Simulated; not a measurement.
# Pr3Bi3, r2SCAN: a self-consistent calculation at fixed positions

Program: an electronic-structure code (development build), plane waves with its own PAW datasets. The cell is a slab in vacuum. It was generated, and needn't be a real material.

## Input

Lengths are in Å, energies in eV and positions fractional. Keys for the starting density, mixing and convergence are left out.

```yaml
crystal:
  lattice:
    - [4.875322, 0.0, 0.0]
    - [-0.039083, 6.610436, 0.0]
    - [0.0, 0.0, 18.583227]
  atoms:
    - { symbol: Pr, position: [0.257409, 0.240059, 0.060163] }
    - { symbol: Pr, position: [0.742087, 0.788023, 0.179143] }
    - { symbol: Pr, position: [0.239693, 0.286744, 0.295489] }
    - { symbol: Bi, position: [0.267677, 0.759487, 0.066653] }
    - { symbol: Bi, position: [0.772167, 0.269649, 0.178891] }
    - { symbol: Bi, position: [0.269936, 0.78406, 0.293917] }
kpoints:
  mp_grid: { grid: [4, 3, 1], shift: [0.0, 0.5, 0.0] }
magnetization:
  spin_polarized: false
scf:
  occupations: { method: fermi_dirac, width: 0.0448 }
hamiltonian:
  pseudopotentials: { kind: paw }
  xc: r2scan
basis:
  ecutwfc: 500
```

## Result

- Free energy: -58077.2046 eV per cell, -9679.5341 eV per atom (its zero depends on the PAW datasets)
- Energy extrapolated to zero smearing: -58076.9994 eV per cell
- Valence electrons: 84
- k-points at the start of the run: 7
- Spin: not polarised

Electrons near each atom are the smooth valence density's integral over a sphere (radii in Å: Pr 1.40, Bi 1.40). The spheres may overlap, only waves up to 11 Å⁻¹ are summed, and the values aren't ionic charges.

| Atom | Electrons |
|---|---|
| Pr 1 | 10.35 |
| Pr 2 | 10.35 |
| Pr 3 | 10.35 |
| Bi 4 | 12.98 |
| Bi 5 | 13.07 |
| Bi 6 | 12.97 |

Long-wave Fourier components of the smooth valence density, as its integral over the cell times exp(-iG·r), in electrons:

| h k l | d, Å | Re | Im |
|---|---|---|---|
| 0 0 1 | 18.583 | 29.5 | -61.7 |
| 0 0 2 | 9.292 | -20.1 | -24.8 |
| 0 1 0 | 6.610 | 2.80 | 3.06 |
| 0 1 1 | 6.228 | 3.17 | -1.27 |
| 0 1 -1 | 6.228 | -0.06 | 2.24 |
| 0 0 3 | 6.194 | 2.90 | -0.77 |
| 0 1 2 | 5.386 | -1.22 | -0.38 |
| 0 1 -2 | 5.386 | 1.42 | 2.27 |
| 1 0 0 | 4.875 | -1.44 | -20.5 |
| 1 0 1 | 4.716 | -9.91 | -3.85 |
| 1 0 -1 | 4.716 | 8.29 | -4.80 |
| 0 0 4 | 4.646 | 3.84 | -18.6 |
| 0 1 3 | 4.520 | 1.72 | 4.02 |
| 0 1 -3 | 4.520 | -1.50 | 5.42 |

This state isn't known to be the ground state.
